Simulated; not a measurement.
# Pt3La, r2SCAN: a self-consistent calculation at fixed positions

Program: an electronic-structure code (development build), plane waves with its own PAW datasets. The cell is a known structure type with other elements put in, at an estimated volume. It was generated, and needn't be a real material.

## Input

Lengths are in Å, energies in eV and positions fractional. Keys for the starting density, mixing and convergence are left out.

```yaml
crystal:
  lattice:
    - [4.118638, 0.0, 0.0]
    - [0.0, 4.118638, 0.0]
    - [0.0, 0.0, 4.118638]
  atoms:
    - { symbol: Pt, position: [0.0, 0.5, 0.5] }
    - { symbol: Pt, position: [0.5, 0.0, 0.5] }
    - { symbol: Pt, position: [0.5, 0.5, 0.0] }
    - { symbol: La, position: [0.0, 0.0, 0.0] }
kpoints:
  mp_grid: { grid: [5, 5, 5], shift: [0.5, 0.5, 0.5] }
magnetization:
  spin_polarized: false
scf:
  occupations: { method: fermi_dirac, width: 0.0473 }
  lower_state_search: "off"
hamiltonian:
  pseudopotentials: { kind: paw }
  xc: r2scan
basis:
  ecutwfc: 500
```

## Result

- Free energy: -43878.3540 eV per cell, -10969.5885 eV per atom (its zero depends on the PAW datasets)
- Energy extrapolated to zero smearing: -43878.3411 eV per cell
- Valence electrons: 65
- k-points at the start of the run: 10
- Spin: not polarised

Electrons near each atom are the smooth valence density's integral over a sphere (radii in Å: Pt 1.40, La 1.40). The spheres may overlap, only waves up to 11 Å⁻¹ are summed, and the values aren't ionic charges.

| Atom | Electrons |
|---|---|
| Pt 1 | 17.10 |
| Pt 2 | 17.10 |
| Pt 3 | 17.10 |
| La 4 | 8.57 |

Long-wave Fourier components of the smooth valence density, as its integral over the cell times exp(-iG·r), in electrons:

| h k l | d, Å | Re | Im |
|---|---|---|---|
| 0 0 1 | 4.119 | -7.42 | 0.00 |
| 0 1 0 | 4.119 | -7.42 | 0.00 |
| 1 0 0 | 4.119 | -7.42 | 0.00 |
| 0 1 1 | 2.912 | -6.78 | 0.00 |
| 0 1 -1 | 2.912 | -6.78 | 0.00 |
| 1 0 1 | 2.912 | -6.78 | 0.00 |
| 1 0 -1 | 2.912 | -6.78 | 0.00 |
| 1 1 0 | 2.912 | -6.78 | 0.00 |
| 1 -1 0 | 2.912 | -6.78 | 0.00 |
| 1 1 1 | 2.378 | 27.5 | 0.00 |
| 1 1 -1 | 2.378 | 27.5 | 0.00 |
| 1 -1 1 | 2.378 | 27.5 | 0.00 |
| 1 -1 -1 | 2.378 | 27.5 | 0.00 |
| 0 0 2 | 2.059 | 21.7 | 0.00 |

This state isn't known to be the ground state.
